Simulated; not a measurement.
# O, a composed functional: a self-consistent calculation at fixed positions

Program: an electronic-structure code (development build), plane waves with its own PAW datasets. The system is an isolated atom, molecule or cluster in a periodic box.

## Input

Lengths are in Å, energies in eV and positions fractional. Keys for the starting density, mixing and convergence are left out.

```yaml
crystal:
  lattice:
    - [9.855709, 0.0, 0.0]
    - [0.0, 9.16133, 0.0]
    - [0.0, 0.0, 10.937329]
  atoms:
    - { symbol: O, position: [0.002569, 0.589421, 0.897328] }
kpoints:
  mp_grid: { grid: [1, 1, 1], shift: [0.0, 0.0, 0.0] }
magnetization:
  spin_polarized: false
scf:
  occupations: { method: fermi_dirac }
  lower_state_search: "off"
hamiltonian:
  pseudopotentials: { kind: paw }
  xc: { exchange: r2scan, correlation: pbesol }
basis:
  ecutwfc: 500
```

## Result

- Free energy: -561.6391 eV per cell, -561.6391 eV per atom (its zero depends on the PAW datasets)
- Energy extrapolated to zero smearing: -561.4481 eV per cell
- Valence electrons: 6
- k-points at the start of the run: 1
- Spin: not polarised

Electrons near each atom are the smooth valence density's integral over a sphere (radii in Å: O 0.95). The spheres may overlap, only waves up to 11 Å⁻¹ are summed, and the values aren't ionic charges.

| Atom | Electrons |
|---|---|
| O 1 | 5.03 |

Long-wave Fourier components of the smooth valence density, as its integral over the cell times exp(-iG·r), in electrons:

| h k l | d, Å | Re | Im |
|---|---|---|---|
| 0 0 1 | 10.937 | 4.66 | 3.50 |
| 1 0 0 | 9.856 | 5.79 | -0.09 |
| 0 1 0 | 9.161 | -4.87 | 3.07 |
| 1 0 1 | 7.322 | 4.55 | 3.31 |
| 1 0 -1 | 7.322 | 4.44 | -3.45 |
| 0 1 1 | 7.023 | -5.57 | -0.47 |
| 0 1 -1 | 7.023 | -1.99 | 5.23 |
| 1 1 0 | 6.710 | -4.66 | 3.04 |
| 1 -1 0 | 6.710 | -4.75 | -2.89 |
| 1 1 1 | 5.720 | -5.39 | -0.36 |
| 1 1 -1 | 5.720 | -1.84 | 5.08 |
| 1 -1 1 | 5.720 | -2.00 | -5.02 |
| 1 -1 -1 | 5.720 | -5.38 | 0.54 |
| 0 0 2 | 5.469 | 1.48 | 5.15 |

This state isn't known to be the ground state.
